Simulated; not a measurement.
# TmTl2BrO4Hf2Ge4, PBE: a self-consistent calculation at fixed positions

Program: an electronic-structure code (development build), plane waves with its own PAW datasets. The cell is a stack of two films. It was generated, and needn't be a real material.

## Input

Lengths are in Å, energies in eV and positions fractional. Keys for the starting density, mixing and convergence are left out.

```yaml
crystal:
  lattice:
    - [3.729508, -0.053917, -0.052922]
    - [0.119185, -8.563601, 0.035137]
    - [-0.111119, -0.033375, 7.875431]
  atoms:
    - { symbol: Tm, position: [0.046268, 0.109654, 0.150238] }
    - { symbol: Tl, position: [0.563086, 0.870717, 0.387041] }
    - { symbol: Tl, position: [0.533878, 0.408858, 0.368453] }
    - { symbol: Br, position: [0.994168, 0.605461, 0.139388] }
    - { symbol: O, position: [0.530793, 0.99638, 0.141837] }
    - { symbol: O, position: [0.991914, 0.985346, 0.374718] }
    - { symbol: O, position: [0.520642, 0.282635, 0.131485] }
    - { symbol: O, position: [0.037242, 0.278518, 0.404446] }
    - { symbol: Hf, position: [0.130956, 0.210405, 0.756031] }
    - { symbol: Hf, position: [0.704883, 0.607681, 0.657383] }
    - { symbol: Ge, position: [0.141869, 0.864027, 0.577444] }
    - { symbol: Ge, position: [0.664624, 0.926878, 0.799946] }
    - { symbol: Ge, position: [0.145264, 0.579057, 0.886971] }
    - { symbol: Ge, position: [0.649983, 0.34849, 0.947512] }
kpoints:
  mp_grid: { grid: [5, 2, 3], shift: [0.0, 0.0, 0.5] }
magnetization:
  spin_polarized: false
scf:
  occupations: { method: gaussian, width: 0.0172 }
  lower_state_search: "off"
hamiltonian:
  pseudopotentials: { kind: paw }
  xc: pbe
basis:
  ecutwfc: 420
```

## Result

- Free energy: -89467.0028 eV per cell, -6390.5002 eV per atom (its zero depends on the PAW datasets)
- Energy extrapolated to zero smearing: -89467.0003 eV per cell
- Valence electrons: 188
- k-points at the start of the run: 16
- Spin: not polarised

Electrons near each atom are the smooth valence density's integral over a sphere (radii in Å: Tm 1.40, Tl 1.40, Br 1.40, O 0.95, Hf 1.40, Ge 1.40). The spheres may overlap, only waves up to 11 Å⁻¹ are summed, and the values aren't ionic charges.

| Atom | Electrons |
|---|---|
| Tm 1 | 21.30 |
| Tl 2 | 11.97 |
| Tl 3 | 11.47 |
| Br 4 | 6.38 |
| O 5 | 5.72 |
| O 6 | 5.86 |
| O 7 | 5.87 |
| O 8 | 5.58 |
| Hf 9 | 23.79 |
| Hf 10 | 23.99 |
| Ge 11 | 13.65 |
| Ge 12 | 12.82 |
| Ge 13 | 13.49 |
| Ge 14 | 14.05 |

Long-wave Fourier components of the smooth valence density, as its integral over the cell times exp(-iG·r), in electrons:

| h k l | d, Å | Re | Im |
|---|---|---|---|
| 0 1 0 | 8.561 | 7.52 | -15.5 |
| 0 0 1 | 7.873 | 0.84 | 21.4 |
| 0 1 1 | 5.821 | -15.9 | -46.0 |
| 0 1 -1 | 5.769 | 11.7 | -8.32 |
| 0 2 0 | 4.280 | 2.66 | -8.69 |
| 0 0 2 | 3.936 | -25.9 | -5.81 |
| 0 2 1 | 3.775 | 14.8 | -31.3 |
| 0 2 -1 | 3.747 | -9.73 | -5.98 |
| 1 0 0 | 3.727 | 14.1 | 6.43 |
| 0 1 2 | 3.589 | -5.68 | 1.14 |
| 0 1 -2 | 3.564 | -18.8 | 21.4 |
| 1 1 0 | 3.454 | -0.63 | -28.5 |
| 1 0 -1 | 3.406 | 7.50 | -7.39 |
| 1 -1 0 | 3.382 | 32.6 | -0.11 |

This state isn't known to be the ground state.
